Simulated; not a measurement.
# BrOs, PBE0: a self-consistent calculation at fixed positions

Program: an electronic-structure code (development build), plane waves with its own PAW datasets. The cell is a known structure type with other elements put in, at an estimated volume. It was generated, and needn't be a real material.

## Input

Lengths are in Å, energies in eV and positions fractional. Keys for the starting density, mixing and convergence are left out.

```yaml
crystal:
  lattice:
    - [3.560443, 0.0, 0.0]
    - [0.0, 3.560443, 0.0]
    - [0.0, 0.0, 3.560443]
  atoms:
    - { symbol: Br, position: [0.5, 0.5, 0.5] }
    - { symbol: Os, position: [0.0, 0.0, 0.0] }
kpoints:
  mp_grid: { grid: [3, 3, 3], shift: [0, 0, 0] }
magnetization:
  spin_polarized: false
scf:
  occupations: { method: fermi_dirac }
hamiltonian:
  pseudopotentials: { kind: paw }
  xc: pbe0
basis:
  ecutwfc: 420
```

## Result

The hybrid ran on the mesh above. Its free energy and density were then corrected to a 5×5×5 mesh, by adding the change that a PBE run showed between the two meshes.

- Free energy: -14162.3974 eV per cell, -7081.1987 eV per atom (its zero depends on the PAW datasets)
- Valence electrons: 23
- k-points at the start of the run: 4
- Spin: not polarised

Electrons near each atom are the smooth valence density's integral over a sphere (radii in Å: Br 1.40, Os 1.40). The spheres may overlap, only waves up to 11 Å⁻¹ are summed, and the values aren't ionic charges.

| Atom | Electrons |
|---|---|
| Br 1 | 5.88 |
| Os 2 | 14.21 |

Long-wave Fourier components of the smooth valence density, as its integral over the cell times exp(-iG·r), in electrons:

| h k l | d, Å | Re | Im |
|---|---|---|---|
| 0 0 1 | 3.560 | 6.93 | 0.00 |
| 0 1 0 | 3.560 | 6.93 | 0.00 |
| 1 0 0 | 3.560 | 6.93 | 0.00 |
| 0 1 1 | 2.518 | 9.18 | 0.00 |
| 0 1 -1 | 2.518 | 9.18 | 0.00 |
| 1 0 1 | 2.518 | 9.18 | 0.00 |
| 1 0 -1 | 2.518 | 9.18 | 0.00 |
| 1 1 0 | 2.518 | 9.18 | 0.00 |
| 1 -1 0 | 2.518 | 9.18 | 0.00 |
| 1 1 1 | 2.056 | 4.54 | 0.00 |
| 1 1 -1 | 2.056 | 4.54 | 0.00 |
| 1 -1 1 | 2.056 | 4.54 | 0.00 |
| 1 -1 -1 | 2.056 | 4.54 | 0.00 |
| 0 0 2 | 1.780 | 4.49 | 0.00 |

A later search on this cell and these settings reached a state 49 meV per atom lower, so the state above isn't the ground state.
